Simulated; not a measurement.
# Rh3Ho3In3, a composed functional +U: a self-consistent calculation at fixed positions

Program: an electronic-structure code (development build), plane waves with its own PAW datasets. The cell is strained, with displaced atoms. It was generated, and needn't be a real material.

## Input

Lengths are in Å, energies in eV and positions fractional. Keys for the starting density, mixing and convergence are left out.

```yaml
crystal:
  lattice:
    - [7.307758, 0.066814, -0.073258]
    - [-3.596016, 6.473367, 0.082863]
    - [-0.037817, 0.027559, 3.976605]
  atoms:
    - { symbol: Rh, position: [0.341822, 0.653609, 0.009524] }
    - { symbol: Rh, position: [0.659343, 0.366524, 0.987574] }
    - { symbol: Ho, position: [0.390222, 0.994424, 0.456607] }
    - { symbol: Ho, position: [0.618606, 0.595601, 0.528416] }
    - { symbol: Ho, position: [0.968318, 0.36455, 0.497811] }
    - { symbol: In, position: [0.779391, 0.991854, 0.039808] }
    - { symbol: In, position: [0.237108, 0.221666, 0.954237] }
    - { symbol: In, position: [0.014129, 0.740058, 0.960878] }
    - { symbol: Rh, position: [0.996509, 0.982112, 0.48487] }
kpoints:
  mp_grid: { grid: [3, 3, 5], shift: [0.0, 0.0, 0.5] }
magnetization:
  spin_polarized: false
scf:
  occupations: { method: fermi_dirac }
hamiltonian:
  pseudopotentials: { kind: paw }
  xc: { exchange: { b88: 0.12, pbe: 0.88 }, correlation: pbe }
  hubbard:
    projectors: all-electron-ortho-atomic
    sites: [{ species: Rh, l: d, u: 2.13, j: 0.59 }]
basis:
  ecutwfc: 420
```

## Result

- Free energy: -69979.1473 eV per cell, -7775.4608 eV per atom (its zero depends on the PAW datasets)
- Energy extrapolated to zero smearing: -69978.0994 eV per cell
- Valence electrons: 153
- k-points at the start of the run: 23
- Spin: not polarised

Electrons near each atom are the smooth valence density's integral over a sphere (radii in Å: Rh 1.40, Ho 1.40, In 1.40). The spheres may overlap, only waves up to 11 Å⁻¹ are summed, and the values aren't ionic charges.

| Atom | Electrons |
|---|---|
| Rh 1 | 16.21 |
| Rh 2 | 16.38 |
| Ho 3 | 18.97 |
| Ho 4 | 19.10 |
| Ho 5 | 18.97 |
| In 6 | 11.75 |
| In 7 | 11.69 |
| In 8 | 11.71 |
| Rh 9 | 16.69 |

Eigenvalues of the Hubbard occupation matrices (for one spin):

- Rh 1 4d: 0.82 0.83 0.85 0.88 0.89
- Rh 2 4d: 0.82 0.83 0.85 0.87 0.89
- Rh 9 4d: 0.81 0.82 0.87 0.88 0.92

Long-wave Fourier components of the smooth valence density, as its integral over the cell times exp(-iG·r), in electrons:

| h k l | d, Å | Re | Im |
|---|---|---|---|
| 0 1 0 | 6.505 | -0.23 | 0.85 |
| 1 0 0 | 6.420 | 3.11 | 3.71 |
| 1 -1 0 | 6.321 | 6.37 | -5.96 |
| 0 0 1 | 3.976 | -6.98 | -0.07 |
| 1 1 0 | 3.760 | 14.5 | -23.3 |
| 1 -2 0 | 3.700 | 6.68 | -11.7 |
| 2 -1 0 | 3.653 | 6.28 | 20.2 |
| 0 1 1 | 3.414 | -9.70 | -6.53 |
| 1 -1 -1 | 3.402 | -6.08 | -4.87 |
| 1 0 -1 | 3.396 | -6.34 | -6.18 |
| 0 1 -1 | 3.371 | -10.2 | 11.6 |
| 1 0 1 | 3.365 | -8.34 | -3.13 |
| 1 -1 1 | 3.330 | 1.52 | 7.72 |
| 0 2 0 | 3.253 | 15.9 | 2.06 |

This state isn't known to be the ground state.
